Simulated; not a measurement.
# Se4Cs2Fe2, r2SCAN: a self-consistent calculation at fixed positions

Program: an electronic-structure code (development build), plane waves with its own PAW datasets. The cell is a known structure type with other elements put in, at an estimated volume. It was generated, and needn't be a real material.

## Input

Lengths are in Å, energies in eV and positions fractional. Keys for the starting density, mixing and convergence are left out.

```yaml
crystal:
  lattice:
    - [0.0, 5.738666, 0.0]
    - [6.257655, -2.869333, 0.0]
    - [3.508259, 0.0, -6.55249]
  atoms:
    - { symbol: Se, position: [0.5357, 0.0714, 0.7101] }
    - { symbol: Se, position: [0.4643, 0.9286, 0.2899] }
    - { symbol: Cs, position: [0.1752, 0.3504, 0.3686] }
    - { symbol: Cs, position: [0.8248, 0.6496, 0.6314] }
    - { symbol: Fe, position: [0.2493, 0.0, 0.0] }
    - { symbol: Fe, position: [0.7507, 0.0, 0.0] }
    - { symbol: Se, position: [0.1783, 0.3566, 0.9093] }
    - { symbol: Se, position: [0.8217, 0.6434, 0.0907] }
kpoints:
  mp_grid: { grid: [4, 3, 3], shift: [0.5, 0.5, 0.0] }
magnetization:
  spin_polarized: false
scf:
  occupations: { method: fermi_dirac }
  lower_state_search: "off"
hamiltonian:
  pseudopotentials: { kind: paw }
  xc: r2scan
basis:
  ecutwfc: 500
```

## Result

- Free energy: -42259.3130 eV per cell, -5282.4141 eV per atom (its zero depends on the PAW datasets)
- Energy extrapolated to zero smearing: -42259.1417 eV per cell
- Valence electrons: 114
- k-points at the start of the run: 18
- Spin: not polarised

Electrons near each atom are the smooth valence density's integral over a sphere (radii in Å: Se 1.40, Cs 1.40, Fe 1.40). The spheres may overlap, only waves up to 11 Å⁻¹ are summed, and the values aren't ionic charges.

| Atom | Electrons |
|---|---|
| Se 1 | 14.97 |
| Se 2 | 14.97 |
| Cs 3 | 6.70 |
| Cs 4 | 6.70 |
| Fe 5 | 15.47 |
| Fe 6 | 15.47 |
| Se 7 | 14.96 |
| Se 8 | 14.96 |

Long-wave Fourier components of the smooth valence density, as its integral over the cell times exp(-iG·r), in electrons:

| h k l | d, Å | Re | Im |
|---|---|---|---|
| 0 0 1 | 6.553 | 37.5 | 0.00 |
| 0 1 1 | 5.770 | 29.1 | 0.00 |
| 0 1 0 | 5.517 | 29.0 | 0.00 |
| 1 0 0 | 5.091 | -9.49 | 0.00 |
| 1 -1 0 | 5.091 | -9.49 | 0.00 |
| 1 0 1 | 4.526 | 13.3 | 0.00 |
| 1 -1 -1 | 4.526 | 13.3 | 0.00 |
| 0 1 2 | 3.681 | 18.8 | 0.00 |
| 1 0 -1 | 3.653 | 11.2 | 0.00 |
| 1 -1 1 | 3.653 | 11.2 | 0.00 |
| 0 1 -1 | 3.486 | -5.52 | 0.00 |
| 1 1 1 | 3.363 | -25.6 | 0.00 |
| 1 -2 -1 | 3.363 | -25.6 | 0.00 |
| 0 0 2 | 3.276 | 12.6 | 0.00 |

This state isn't known to be the ground state.
